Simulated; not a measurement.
# Sn2Cd2S8Li4, PBE: a self-consistent calculation at fixed positions

Program: an electronic-structure code (development build), plane waves with its own PAW datasets. The cell is strained, with displaced atoms. It was generated, and needn't be a real material. It carries a charge of -1 e.

## Input

Lengths are in Å, energies in eV and positions fractional. Keys for the starting density, mixing and convergence are left out.

```yaml
crystal:
  lattice:
    - [7.98863, 0.015314, 0.041966]
    - [0.013413, 7.073257, 0.094876]
    - [0.034228, 0.088343, 6.521645]
  atoms:
    - { symbol: Sn, position: [0.520581, 0.130939, 0.835584] }
    - { symbol: Sn, position: [0.003007, 0.821478, 0.312752] }
    - { symbol: Cd, position: [0.488188, 0.850835, 0.289694] }
    - { symbol: Cd, position: [0.992596, 0.153745, 0.763072] }
    - { symbol: S, position: [0.481997, 0.205897, 0.210433] }
    - { symbol: S, position: [0.953424, 0.796763, 0.680328] }
    - { symbol: S, position: [0.507888, 0.882753, 0.678911] }
    - { symbol: S, position: [0.008872, 0.187772, 0.184422] }
    - { symbol: S, position: [0.267399, 0.290303, 0.65871] }
    - { symbol: S, position: [0.212316, 0.637359, 0.189082] }
    - { symbol: S, position: [0.738883, 0.345478, 0.688122] }
    - { symbol: S, position: [0.784672, 0.676049, 0.175349] }
    - { symbol: Li, position: [0.226888, 0.348294, 0.330097] }
    - { symbol: Li, position: [0.255922, 0.671712, 0.818326] }
    - { symbol: Li, position: [0.744838, 0.31828, 0.288084] }
    - { symbol: Li, position: [0.719705, 0.671874, 0.807232] }
kpoints:
  mp_grid: { grid: [3, 3, 3], shift: [0.0, 0.0, 0.0] }
magnetization:
  spin_polarized: false
scf:
  occupations: { method: fermi_dirac }
  lower_state_search: "off"
hamiltonian:
  pseudopotentials: { kind: paw }
  xc: pbe
total_charge: -1
basis:
  ecutwfc: 420
```

## Result

- Free energy: -36596.6419 eV per cell, -2287.2901 eV per atom (its zero depends on the PAW datasets)
- Energy extrapolated to zero smearing: -36596.5703 eV per cell
- Valence electrons: 129
- k-points at the start of the run: 14
- Spin: not polarised

Electrons near each atom are the smooth valence density's integral over a sphere (radii in Å: Sn 1.40, Cd 1.40, S 1.32, Li 1.40). The spheres may overlap, only waves up to 11 Å⁻¹ are summed, and the values aren't ionic charges.

| Atom | Electrons |
|---|---|
| Sn 1 | 12.61 |
| Sn 2 | 12.54 |
| Cd 3 | 18.69 |
| Cd 4 | 18.75 |
| S 5 | 5.34 |
| S 6 | 5.38 |
| S 7 | 5.71 |
| S 8 | 5.27 |
| S 9 | 5.37 |
| S 10 | 5.46 |
| S 11 | 5.37 |
| S 12 | 5.46 |
| Li 13 | 3.33 |
| Li 14 | 2.52 |
| Li 15 | 2.84 |
| Li 16 | 3.05 |

Long-wave Fourier components of the smooth valence density, as the integral over the cell of the density times exp(-iG·r), in electrons:

| h k l | d, Å | Re | Im |
|---|---|---|---|
| 1 0 0 | 7.988 | 1.18 | 1.83 |
| 0 1 0 | 7.071 | 28.7 | -0.42 |
| 0 0 1 | 6.520 | -2.90 | -1.04 |
| 1 1 0 | 5.304 | -5.95 | -5.79 |
| 1 -1 0 | 5.285 | -5.14 | 7.27 |
| 1 0 1 | 5.077 | -8.43 | 12.3 |
| 1 0 -1 | 5.025 | 3.43 | -8.68 |
| 0 1 1 | 4.859 | 33.5 | -3.80 |
| 0 1 -1 | 4.730 | -35.3 | -12.8 |
| 1 1 1 | 4.170 | 2.91 | 9.48 |
| 1 -1 -1 | 4.133 | 0.56 | -9.20 |
| 1 -1 1 | 4.079 | -6.22 | 6.97 |
| 1 1 -1 | 4.061 | -2.71 | -5.01 |
| 2 0 0 | 3.994 | 42.1 | 1.82 |

This state isn't known to be the ground state.
